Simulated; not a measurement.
# Pb4Mg4Ba2, a composed functional: a self-consistent calculation at fixed positions

Program: an electronic-structure code (development build), plane waves with its own PAW datasets. The cell is a known structure type with other elements put in, at an estimated volume, with no exact symmetry. It was generated, and needn't be a real material.

## Input

Lengths are in Å, energies in eV and positions fractional. Keys for the starting density, mixing and convergence are left out.

```yaml
crystal:
  lattice:
    - [4.91543167, -0.00925085, 0.02488862]
    - [-0.00925085, 4.72246483, -0.04282156]
    - [0.06028101, -0.10371347, 12.05969079]
  atoms:
    - { symbol: Pb, position: [0.988943, 0.521339, 0.868139] }
    - { symbol: Pb, position: [0.493347, 0.987311, 0.130005] }
    - { symbol: Mg, position: [0.990488, 0.009643, 0.00556] }
    - { symbol: Mg, position: [0.506201, 0.494928, 0.000637] }
    - { symbol: Mg, position: [0.994516, 0.498886, 0.622237] }
    - { symbol: Mg, position: [0.512001, 0.006825, 0.371872] }
    - { symbol: Ba, position: [0.984811, 0.492099, 0.252073] }
    - { symbol: Ba, position: [0.493882, 0.992243, 0.744285] }
    - { symbol: Pb, position: [0.012453, 0.992272, 0.49806] }
    - { symbol: Pb, position: [0.489797, 0.499935, 0.500933] }
kpoints:
  mp_grid: { grid: [4, 4, 2], shift: [0.5, 0.5, 0.5] }
magnetization:
  spin_polarized: false
scf:
  occupations: { method: fermi_dirac }
  lower_state_search: "off"
hamiltonian:
  pseudopotentials: { kind: paw }
  xc: { exchange: b88, correlation: lyp }
basis:
  ecutwfc: 420
```

## Result

- Free energy: -67385.4809 eV per cell, -6738.5481 eV per atom (its zero depends on the PAW datasets)
- Energy extrapolated to zero smearing: -67385.4237 eV per cell
- Valence electrons: 116
- k-points at the start of the run: 16
- Spin: not polarised

Electrons near each atom are the smooth valence density's integral over a sphere (radii in Å: Pb 1.40, Mg 1.40, Ba 1.40). The spheres may overlap, only waves up to 11 Å⁻¹ are summed, and the values aren't ionic charges.

| Atom | Electrons |
|---|---|
| Pb 1 | 12.27 |
| Pb 2 | 12.30 |
| Mg 3 | 8.97 |
| Mg 4 | 8.97 |
| Mg 5 | 9.06 |
| Mg 6 | 9.05 |
| Ba 7 | 7.39 |
| Ba 8 | 7.38 |
| Pb 9 | 12.25 |
| Pb 10 | 12.25 |

Long-wave Fourier components of the smooth valence density, as its integral over the cell times exp(-iG·r), in electrons:

| h k l | d, Å | Re | Im |
|---|---|---|---|
| 0 0 1 | 12.058 | -3.27 | -0.61 |
| 0 0 2 | 6.029 | 24.9 | -0.89 |
| 1 0 0 | 4.915 | -0.04 | 0.90 |
| 0 1 0 | 4.722 | 0.03 | 1.60 |
| 1 0 1 | 4.568 | 0.00 | 16.8 |
| 1 0 -1 | 4.536 | -0.40 | -13.1 |
| 0 1 -1 | 4.423 | 1.43 | 16.2 |
| 0 1 1 | 4.371 | -0.99 | -15.2 |
| 0 0 3 | 4.019 | -6.59 | -0.72 |
| 1 0 2 | 3.828 | -1.02 | 2.63 |
| 1 0 -2 | 3.791 | 1.68 | -4.27 |
| 0 1 -2 | 3.750 | -0.16 | 3.07 |
| 0 1 2 | 3.686 | -0.63 | -3.73 |
| 1 -1 0 | 3.412 | -8.27 | -1.68 |

This state isn't known to be the ground state.
